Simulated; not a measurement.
# Rh2Ru4, PBEsol: a self-consistent calculation at fixed positions

Program: an electronic-structure code (development build), plane waves with its own PAW datasets. The cell is a known structure type with other elements put in, at an estimated volume. It was generated, and needn't be a real material.

## Input

Lengths are in Å, energies in eV and positions fractional. Keys for the starting density, mixing and convergence are left out.

```yaml
crystal:
  lattice:
    - [-2.70681649, 2.70681649, 2.36491623]
    - [2.70681649, -2.70681649, 2.36491623]
    - [2.70681649, 2.70681649, -2.36491623]
  atoms:
    - { symbol: Rh, position: [0.25, 0.25, 0.0] }
    - { symbol: Rh, position: [0.75, 0.75, 0.0] }
    - { symbol: Ru, position: [0.666, 0.166, 0.832] }
    - { symbol: Ru, position: [0.166, 0.334, 0.5] }
    - { symbol: Ru, position: [0.334, 0.834, 0.168] }
    - { symbol: Ru, position: [0.834, 0.666, 0.5] }
kpoints:
  mp_grid: { grid: [5, 5, 5], shift: [0.5, 0.5, 0.5] }
magnetization:
  spin_polarized: false
scf:
  occupations: { method: fermi_dirac }
  lower_state_search: "off"
hamiltonian:
  pseudopotentials: { kind: paw }
  xc: pbesol
basis:
  ecutwfc: 420
```

## Result

- Free energy: -35934.7608 eV per cell, -5989.1268 eV per atom (its zero depends on the PAW datasets)
- Energy extrapolated to zero smearing: -35934.6695 eV per cell
- Valence electrons: 98
- k-points at the start of the run: 18
- Spin: not polarised

Electrons near each atom are the smooth valence density's integral over a sphere (radii in Å: Rh 1.40, Ru 1.40). The spheres may overlap, only waves up to 11 Å⁻¹ are summed, and the values aren't ionic charges.

| Atom | Electrons |
|---|---|
| Rh 1 | 18.14 |
| Rh 2 | 18.14 |
| Ru 3 | 16.03 |
| Ru 4 | 16.03 |
| Ru 5 | 16.03 |
| Ru 6 | 16.03 |

Long-wave Fourier components of the smooth valence density, as its integral over the cell times exp(-iG·r), in electrons:

| h k l | d, Å | Re | Im |
|---|---|---|---|
| 0 0 1 | 3.828 | 13.5 | 0.00 |
| 1 -1 0 | 3.828 | 13.5 | 0.00 |
| 1 -1 1 | 2.707 | 2.21 | 0.00 |
| 1 -1 -1 | 2.707 | 2.21 | 0.00 |
| 1 1 -1 | 2.365 | 12.9 | 0.00 |
| 0 1 1 | 2.155 | 19.5 | 0.00 |
| 0 1 -2 | 2.155 | -19.5 | 0.00 |
| 1 0 1 | 2.155 | -19.5 | 0.00 |
| 1 0 -2 | 2.155 | 19.5 | 0.00 |
| 1 -2 0 | 2.155 | -19.5 | 0.00 |
| 1 -2 1 | 2.155 | 19.5 | 0.00 |
| 2 -1 0 | 2.155 | 19.5 | 0.00 |
| 2 -1 -1 | 2.155 | -19.5 | 0.00 |
| 0 2 -1 | 2.012 | -19.3 | 0.00 |

This state isn't known to be the ground state.
